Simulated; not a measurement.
# Te4Be2Cd, ωPBEh: a self-consistent calculation at fixed positions

Program: an electronic-structure code (development build), plane waves with its own PAW datasets. The cell is a crystal's, with a point defect. It was generated, and needn't be a real material.

## Input

Lengths are in Å, energies in eV and positions fractional. Keys for the starting density, mixing and convergence are left out.

```yaml
crystal:
  lattice:
    - [0.013475, 5.852475, 0.029191]
    - [5.857524, 0.013475, -0.003026]
    - [2.938573, 2.903327, -5.936266]
  atoms:
    - { symbol: Te, position: [0.376475, 0.353565, 0.725761] }
    - { symbol: Te, position: [0.629149, 0.135307, 0.234611] }
    - { symbol: Be, position: [0.870747, 0.886681, 0.742234] }
    - { symbol: Te, position: [0.130862, 0.629512, 0.269912] }
    - { symbol: Cd, position: [0.980357, 0.999483, 0.010634] }
    - { symbol: Be, position: [0.73322, 0.228631, 0.521977] }
    - { symbol: Te, position: [0.4628, 0.505142, 0.027113] }
kpoints:
  mp_grid: { grid: [2, 2, 2], shift: [0, 0, 0] }
magnetization:
  spin_polarized: false
scf:
  occupations: { method: fermi_dirac }
hamiltonian:
  pseudopotentials: { kind: paw }
  xc: wpbeh
basis:
  ecutwfc: 420
```

## Result

The hybrid ran on the mesh above. Its free energy and density were then corrected to a 4×4×3 mesh, by adding the change that a PBE run showed between the two meshes.

- Free energy: -36359.1155 eV per cell, -5194.1594 eV per atom (its zero depends on the PAW datasets)
- Valence electrons: 88
- k-points at the start of the run: 8
- Spin: not polarised

Electrons near each atom are the smooth valence density's integral over a sphere (radii in Å: Te 1.40, Be 1.31, Cd 1.40). The spheres may overlap, only waves up to 11 Å⁻¹ are summed, and the values aren't ionic charges.

| Atom | Electrons |
|---|---|
| Te 1 | 14.23 |
| Te 2 | 14.33 |
| Be 3 | 1.33 |
| Te 4 | 14.33 |
| Cd 5 | 19.09 |
| Be 6 | 1.63 |
| Te 7 | 14.38 |

Long-wave Fourier components of the smooth valence density, as its integral over the cell times exp(-iG·r), in electrons:

| h k l | d, Å | Re | Im |
|---|---|---|---|
| 0 0 1 | 5.949 | 27.1 | -15.5 |
| 1 0 0 | 5.272 | -4.32 | -8.02 |
| 0 1 1 | 5.257 | 16.8 | -4.29 |
| 0 1 0 | 5.253 | -2.77 | -10.8 |
| 1 0 1 | 5.231 | 11.8 | -5.91 |
| 1 1 1 | 4.150 | 37.4 | -4.10 |
| 1 -1 0 | 4.130 | 15.1 | 3.25 |
| 1 1 0 | 3.414 | 25.6 | 35.6 |
| 1 -1 -1 | 3.405 | 22.1 | -24.4 |
| 1 1 2 | 3.393 | 27.5 | -31.8 |
| 1 -1 1 | 3.381 | 25.0 | 33.0 |
| 1 0 -1 | 3.299 | -1.98 | 7.62 |
| 0 1 2 | 3.286 | 4.50 | 7.74 |
| 0 1 -1 | 3.283 | -0.97 | 5.11 |

This state isn't known to be the ground state.
